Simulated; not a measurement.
# IrO4K2, a composed functional: a self-consistent calculation at fixed positions

Program: an electronic-structure code (development build), plane waves with its own PAW datasets. The cell is a known structure type with other elements put in, then strained and with its atoms displaced. It was generated, and needn't be a real material.

## Input

Lengths are in Å, energies in eV and positions fractional. Keys for the starting density, mixing and convergence are left out.

```yaml
crystal:
  lattice:
    - [5.836036, -0.139266, -0.134664]
    - [-0.139266, 5.680858, 0.148512]
    - [-0.078315, 0.086369, 3.500723]
  atoms:
    - { symbol: Ir, position: [0.984669, 0.974978, 0.964177] }
    - { symbol: O, position: [0.21528, 0.287394, 0.938134] }
    - { symbol: O, position: [0.766531, 0.237439, 0.05013] }
    - { symbol: O, position: [0.765389, 0.765803, 0.958714] }
    - { symbol: O, position: [0.184146, 0.768836, 0.991082] }
    - { symbol: K, position: [0.498652, 0.981293, 0.518139] }
    - { symbol: K, position: [0.997966, 0.458541, 0.515877] }
kpoints:
  mp_grid: { grid: [2, 2, 4], shift: [0, 0, 0] }
magnetization:
  spin_polarized: false
scf:
  occupations: { method: fermi_dirac }
hamiltonian:
  pseudopotentials: { kind: paw }
  xc:
    exchange: hjs_pbesol
    correlation: pbesol
    exx: { coeff: 0.342, omega: 0.215 }
basis:
  ecutwfc: 420
```

## Result

The hybrid ran on the mesh above. Its free energy and density were then corrected to a 3×3×5 mesh, by adding the change that a PBEsol run showed between the two meshes.

- Free energy: -17145.9340 eV per cell, -2449.4191 eV per atom (its zero depends on the PAW datasets)
- Valence electrons: 59
- k-points at the start of the run: 12
- Spin: not polarised

Electrons near each atom are the smooth valence density's integral over a sphere (radii in Å: Ir 1.40, O 0.95, K 1.40). The spheres may overlap, only waves up to 11 Å⁻¹ are summed, and the values aren't ionic charges.

| Atom | Electrons |
|---|---|
| Ir 1 | 17.07 |
| O 2 | 5.49 |
| O 3 | 5.52 |
| O 4 | 5.79 |
| O 5 | 5.78 |
| K 6 | 7.91 |
| K 7 | 8.11 |

Long-wave Fourier components of the smooth valence density, as its integral over the cell times exp(-iG·r), in electrons:

| h k l | d, Å | Re | Im |
|---|---|---|---|
| 1 0 0 | 5.827 | 18.8 | 1.96 |
| 0 1 0 | 5.671 | 14.4 | 1.04 |
| 1 -1 0 | 4.162 | 0.11 | 2.16 |
| 1 1 0 | 3.972 | -0.86 | 2.96 |
| 0 0 1 | 3.495 | 17.9 | 5.46 |
| 1 0 -1 | 3.056 | 10.9 | -1.22 |
| 0 1 1 | 3.043 | 8.07 | 4.44 |
| 1 0 1 | 2.941 | 14.4 | 3.66 |
| 2 0 0 | 2.913 | 3.73 | -1.28 |
| 0 1 -1 | 2.912 | 10.4 | 0.68 |
| 0 2 0 | 2.835 | 1.27 | 9.49 |
| 1 -1 -1 | 2.770 | 18.1 | -6.44 |
| 2 -1 0 | 2.642 | 7.09 | 0.20 |
| 1 1 1 | 2.630 | 15.9 | 2.93 |

This state isn't known to be the ground state.
